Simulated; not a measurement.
# Pu4, RPBE: a self-consistent calculation at fixed positions

Program: an electronic-structure code (development build), plane waves with its own PAW datasets. The cell is a known structure type with other elements put in, at an estimated volume. It was generated, and needn't be a real material.

## Input

Lengths are in Å, energies in eV and positions fractional. Keys for the starting density, mixing and convergence are left out.

```yaml
crystal:
  lattice:
    - [3.36635837, 0.0, 0.0]
    - [-1.68317918, 2.91535299, 0.0]
    - [0.0, 0.0, 10.91010755]
  atoms:
    - { symbol: Pu, position: [0.3333, 0.6667, 0.25] }
    - { symbol: Pu, position: [0.6666, 0.3333, 0.75] }
    - { symbol: Pu, position: [0.0, 0.0, 0.0] }
    - { symbol: Pu, position: [0.0, 0.0, 0.5] }
kpoints:
  mp_grid: { grid: [6, 6, 2], shift: [0.0, 0.0, 0.0] }
magnetization:
  spin_polarized: false
scf:
  occupations: { method: fermi_dirac }
  lower_state_search: "off"
hamiltonian:
  pseudopotentials: { kind: paw }
  xc: rpbe
basis:
  ecutwfc: 420
```

## Result

- Free energy: -60360.2591 eV per cell, -15090.0648 eV per atom (its zero depends on the PAW datasets)
- Energy extrapolated to zero smearing: -60359.6028 eV per cell
- Valence electrons: 64
- k-points at the start of the run: 26
- Spin: not polarised

Electrons near each atom are the smooth valence density's integral over a sphere (radii in Å: Pu 1.40). The spheres may overlap, only waves up to 11 Å⁻¹ are summed, and the values aren't ionic charges.

| Atom | Electrons |
|---|---|
| Pu 1 | 13.37 |
| Pu 2 | 13.37 |
| Pu 3 | 13.36 |
| Pu 4 | 13.36 |

Long-wave Fourier components of the smooth valence density, as the integral over the cell of the density times exp(-iG·r), in electrons:

| h k l | d, Å | Re | Im |
|---|---|---|---|
| 0 1 0 | 2.915 | 7.08 | 0.00 |
| 1 0 0 | 2.915 | 7.07 | 0.00 |
| 1 -1 0 | 2.915 | 7.07 | 0.00 |
| 0 1 1 | 2.817 | 11.7 | 0.00 |
| 0 1 -1 | 2.817 | -11.7 | 0.00 |
| 1 0 1 | 2.817 | -11.7 | 0.00 |
| 1 0 -1 | 2.817 | 11.7 | 0.00 |
| 1 -1 1 | 2.817 | 11.7 | 0.00 |
| 1 -1 -1 | 2.817 | -11.7 | 0.00 |
| 0 0 4 | 2.728 | 25.6 | 0.00 |
| 0 1 2 | 2.571 | 17.4 | 0.00 |
| 0 1 -2 | 2.571 | 17.4 | 0.00 |
| 1 -1 2 | 2.571 | 17.4 | 0.00 |
| 1 -1 -2 | 2.571 | 17.4 | 0.00 |

This state isn't known to be the ground state.
